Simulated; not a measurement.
# Lu2I2, PBE: a self-consistent calculation at fixed positions

Program: an electronic-structure code (development build), plane waves with its own PAW datasets. The cell is a known structure type with other elements put in, then strained and with its atoms displaced. It was generated, and needn't be a real material.

## Input

Lengths are in Å, energies in eV and positions fractional. Keys for the starting density, mixing and convergence are left out.

```yaml
crystal:
  lattice:
    - [4.696601, -0.052322, 0.018004]
    - [2.418501, -6.598163, 0.104052]
    - [-0.018556, 0.073015, -4.788086]
  atoms:
    - { symbol: Lu, position: [0.397196, 0.224171, 0.75773] }
    - { symbol: Lu, position: [0.61145, 0.780039, 0.269178] }
    - { symbol: I, position: [0.131918, 0.696967, 0.758627] }
    - { symbol: I, position: [0.861783, 0.288315, 0.236872] }
kpoints:
  mp_grid: { grid: [4, 3, 4], shift: [0.5, 0.5, 0.0] }
magnetization:
  spin_polarized: false
scf:
  occupations: { method: fermi_dirac }
  lower_state_search: "off"
hamiltonian:
  pseudopotentials: { kind: paw }
  xc: pbe
basis:
  ecutwfc: 420
```

## Result

- Free energy: -44491.4753 eV per cell, -11122.8688 eV per atom (its zero depends on the PAW datasets)
- Energy extrapolated to zero smearing: -44491.4125 eV per cell
- Valence electrons: 84
- k-points at the start of the run: 24
- Spin: not polarised

Electrons near each atom are the smooth valence density's integral over a sphere (radii in Å: Lu 1.40, I 1.40). The spheres may overlap, only waves up to 11 Å⁻¹ are summed, and the values aren't ionic charges.

| Atom | Electrons |
|---|---|
| Lu 1 | 22.67 |
| Lu 2 | 22.66 |
| I 3 | 15.08 |
| I 4 | 15.07 |

Long-wave Fourier components of the smooth valence density, as its integral over the cell times exp(-iG·r), in electrons:

| h k l | d, Å | Re | Im |
|---|---|---|---|
| 0 1 0 | 6.569 | -0.46 | -0.50 |
| 0 0 1 | 4.786 | 0.34 | 0.16 |
| 1 1 0 | 4.452 | -16.9 | 2.16 |
| 1 0 0 | 4.392 | -14.7 | 1.20 |
| 0 1 -1 | 3.924 | -15.5 | -2.02 |
| 0 1 1 | 3.815 | 13.9 | -5.10 |
| 1 1 -1 | 3.288 | 43.8 | 2.09 |
| 0 2 0 | 3.284 | -51.5 | -0.79 |
| 1 0 1 | 3.241 | 40.2 | -2.03 |
| 1 2 0 | 3.238 | -2.23 | -3.34 |
| 1 1 1 | 3.233 | -39.7 | 1.42 |
| 1 0 -1 | 3.231 | -36.3 | -1.30 |
| 1 -1 0 | 3.168 | -2.50 | 0.26 |
| 0 2 -1 | 2.746 | -21.1 | -1.44 |

This state isn't known to be the ground state.
